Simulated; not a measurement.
# Sb4, PBE: a self-consistent calculation at fixed positions

Program: an electronic-structure code (development build), plane waves with its own PAW datasets. The cell is disordered. It was generated, and needn't be a real material.

## Input

Lengths are in Å, energies in eV and positions fractional. Keys for the starting density, mixing and convergence are left out.

```yaml
crystal:
  lattice:
    - [5.200128, -0.45494, -1.160726]
    - [0.282099, 5.113889, 0.667853]
    - [-0.784345, -0.363674, 5.070161]
  atoms:
    - { symbol: Sb, position: [0.462927, 0.087812, 0.171136] }
    - { symbol: Sb, position: [0.512081, 0.428649, 0.662934] }
    - { symbol: Sb, position: [0.823436, 0.619899, 0.290275] }
    - { symbol: Sb, position: [0.134927, 0.588373, 0.928339] }
kpoints:
  mp_grid: { grid: [4, 4, 4], shift: [0.5, 0.0, 0.0] }
magnetization:
  spin_polarized: false
scf:
  occupations: { method: fermi_dirac }
  lower_state_search: "off"
hamiltonian:
  pseudopotentials: { kind: paw }
  xc: pbe
basis:
  ecutwfc: 420
```

## Result

- Free energy: -25936.5584 eV per cell, -6484.1396 eV per atom (its zero depends on the PAW datasets)
- Energy extrapolated to zero smearing: -25936.5171 eV per cell
- Valence electrons: 60
- k-points at the start of the run: 32
- Spin: not polarised

Electrons near each atom are the smooth valence density's integral over a sphere (radii in Å: Sb 1.40). The spheres may overlap, only waves up to 11 Å⁻¹ are summed, and the values aren't ionic charges.

| Atom | Electrons |
|---|---|
| Sb 1 | 12.97 |
| Sb 2 | 13.00 |
| Sb 3 | 13.03 |
| Sb 4 | 13.05 |

Long-wave Fourier components of the smooth valence density, as its integral over the cell times exp(-iG·r), in electrons:

| h k l | d, Å | Re | Im |
|---|---|---|---|
| 0 1 0 | 5.154 | -19.8 | 3.07 |
| 1 0 0 | 4.992 | -10.3 | -0.10 |
| 0 0 1 | 4.804 | 7.16 | -6.59 |
| 1 0 -1 | 4.307 | -4.33 | -10.2 |
| 1 -1 0 | 3.668 | -5.24 | -19.2 |
| 0 1 1 | 3.568 | 6.34 | -9.06 |
| 1 1 0 | 3.508 | -11.1 | 13.1 |
| 0 1 -1 | 3.462 | -0.49 | 14.4 |
| 1 -1 -1 | 3.417 | -4.63 | -2.32 |
| 1 1 -1 | 3.203 | -0.45 | -14.2 |
| 1 0 1 | 2.974 | 12.9 | -10.4 |
| 2 0 -1 | 2.628 | -14.0 | -10.9 |
| 1 -1 1 | 2.585 | -23.0 | 8.41 |
| 0 2 0 | 2.577 | 12.2 | -15.5 |

This state isn't known to be the ground state.
